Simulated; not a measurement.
# Ag2Te4Ga2, a composed functional: a self-consistent calculation at fixed positions

Program: an electronic-structure code (development build), plane waves with its own PAW datasets. The cell is strained, with displaced atoms. It was generated, and needn't be a real material.

## Input

Lengths are in Å, energies in eV and positions fractional. Keys for the starting density, mixing and convergence are left out.

```yaml
crystal:
  lattice:
    - [-0.239237, 5.99204, -0.150262]
    - [6.328971, -0.239237, 0.032916]
    - [3.013615, 3.019064, -5.98978]
  atoms:
    - { symbol: Ag, position: [0.982275, 0.990995, 0.018589] }
    - { symbol: Ag, position: [0.758097, 0.272292, 0.507018] }
    - { symbol: Te, position: [0.36036, 0.394045, 0.75579] }
    - { symbol: Te, position: [0.614836, 0.112317, 0.249589] }
    - { symbol: Te, position: [0.860411, 0.866131, 0.76171] }
    - { symbol: Te, position: [0.164866, 0.627823, 0.222023] }
    - { symbol: Ga, position: [0.483736, 0.519462, 0.978023] }
    - { symbol: Ga, position: [0.27453, 0.759878, 0.485614] }
kpoints:
  mp_grid: { grid: [4, 3, 3], shift: [0.5, 0.5, 0.0] }
magnetization:
  spin_polarized: false
scf:
  occupations: { method: fermi_dirac }
  lower_state_search: "off"
hamiltonian:
  pseudopotentials: { kind: paw }
  xc: { exchange: { rpw86: 0.59, b88: 0.41 }, correlation: vwn5 }
basis:
  ecutwfc: 420
```

## Result

- Free energy: -51354.1143 eV per cell, -6419.2643 eV per atom (its zero depends on the PAW datasets)
- Energy extrapolated to zero smearing: -51354.1138 eV per cell
- Valence electrons: 128
- k-points at the start of the run: 18
- Spin: not polarised

Electrons near each atom are the smooth valence density's integral over a sphere (radii in Å: Ag 1.40, Te 1.40, Ga 1.40). The spheres may overlap, only waves up to 11 Å⁻¹ are summed, and the values aren't ionic charges.

| Atom | Electrons |
|---|---|
| Ag 1 | 18.27 |
| Ag 2 | 18.18 |
| Te 3 | 14.34 |
| Te 4 | 14.34 |
| Te 5 | 14.29 |
| Te 6 | 14.36 |
| Ga 7 | 12.42 |
| Ga 8 | 12.20 |

Long-wave Fourier components of the smooth valence density, as the integral over the cell of the density times exp(-iG·r), in electrons:

| h k l | d, Å | Re | Im |
|---|---|---|---|
| 0 0 1 | 5.926 | 3.75 | -0.54 |
| 0 1 0 | 5.590 | 3.05 | -0.16 |
| 0 1 1 | 5.555 | 6.39 | 3.28 |
| 1 0 1 | 5.441 | 3.74 | -6.29 |
| 1 0 0 | 5.233 | 1.10 | 3.43 |
| 1 -1 0 | 4.517 | -0.15 | 8.90 |
| 1 1 1 | 4.181 | 0.28 | 7.40 |
| 1 -1 1 | 3.668 | 47.2 | 47.1 |
| 1 -1 -1 | 3.522 | 46.5 | -38.2 |
| 1 1 2 | 3.464 | 47.8 | -44.7 |
| 1 0 2 | 3.371 | 6.06 | -0.93 |
| 1 1 0 | 3.371 | 45.9 | 38.3 |
| 0 1 -1 | 3.360 | 3.73 | 12.7 |
| 0 1 2 | 3.338 | 1.81 | -6.31 |

This state isn't known to be the ground state.
